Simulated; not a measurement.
# NiSnF6, r2SCAN: a self-consistent calculation at fixed positions

Program: an electronic-structure code (development build), plane waves with its own PAW datasets. The cell is disordered. It was generated, and needn't be a real material.

## Input

Lengths are in Å, energies in eV and positions fractional. Keys for the starting density, mixing and convergence are left out.

```yaml
crystal:
  lattice:
    - [4.797944, 0.544797, -1.01805]
    - [-0.18793, 5.45203, -0.169788]
    - [-0.019815, 0.75269, 4.438707]
  atoms:
    - { symbol: Ni, position: [0.869547, 0.817692, 0.329929] }
    - { symbol: Sn, position: [0.3542, 0.449708, 0.82228] }
    - { symbol: F, position: [0.4159, 0.945838, 0.891221] }
    - { symbol: F, position: [0.662751, 0.367486, 0.400726] }
    - { symbol: F, position: [0.368359, 0.721837, 0.278581] }
    - { symbol: F, position: [0.418904, 0.079687, 0.360569] }
    - { symbol: F, position: [0.054046, 0.298211, 0.321953] }
    - { symbol: F, position: [0.885713, 0.237745, 0.886246] }
kpoints:
  mp_grid: { grid: [4, 4, 4], shift: [0.0, 0.5, 0.5] }
magnetization:
  spin_polarized: false
scf:
  occupations: { method: fermi_dirac }
  lower_state_search: "off"
hamiltonian:
  pseudopotentials: { kind: paw }
  xc: r2scan
basis:
  ecutwfc: 500
```

## Result

- Free energy: -16727.8178 eV per cell, -2090.9772 eV per atom (its zero depends on the PAW datasets)
- Energy extrapolated to zero smearing: -16727.5739 eV per cell
- Valence electrons: 74
- k-points at the start of the run: 32
- Spin: not polarised

Electrons near each atom are the smooth valence density's integral over a sphere (radii in Å: Ni 1.38, Sn 1.40, F 0.96). The spheres may overlap, only waves up to 11 Å⁻¹ are summed, and the values aren't ionic charges.

| Atom | Electrons |
|---|---|
| Ni 1 | 16.49 |
| Sn 2 | 11.63 |
| F 3 | 6.56 |
| F 4 | 6.53 |
| F 5 | 6.57 |
| F 6 | 6.48 |
| F 7 | 6.50 |
| F 8 | 6.55 |

Long-wave Fourier components of the smooth valence density, as the integral over the cell of the density times exp(-iG·r), in electrons:

| h k l | d, Å | Re | Im |
|---|---|---|---|
| 0 1 0 | 5.373 | 0.99 | -0.99 |
| 1 0 0 | 4.815 | -3.74 | -0.56 |
| 0 0 1 | 4.367 | -6.19 | -16.3 |
| 1 1 0 | 3.804 | -0.65 | 4.36 |
| 0 1 1 | 3.681 | 11.7 | -12.1 |
| 1 0 -1 | 3.622 | -13.6 | 1.04 |
| 1 -1 0 | 3.401 | 3.42 | 4.08 |
| 0 1 -1 | 3.157 | -12.9 | 3.88 |
| 1 -1 -1 | 3.067 | 1.35 | 15.4 |
| 1 0 1 | 2.950 | 5.46 | -15.8 |
| 1 1 -1 | 2.943 | 1.65 | -12.1 |
| 1 1 1 | 2.799 | 5.51 | 1.07 |
| 0 2 0 | 2.686 | -10.1 | 18.2 |
| 1 2 0 | 2.467 | -26.2 | -6.85 |

This state isn't known to be the ground state. Spin polarisation was switched off, and a magnetic state may lie much lower.
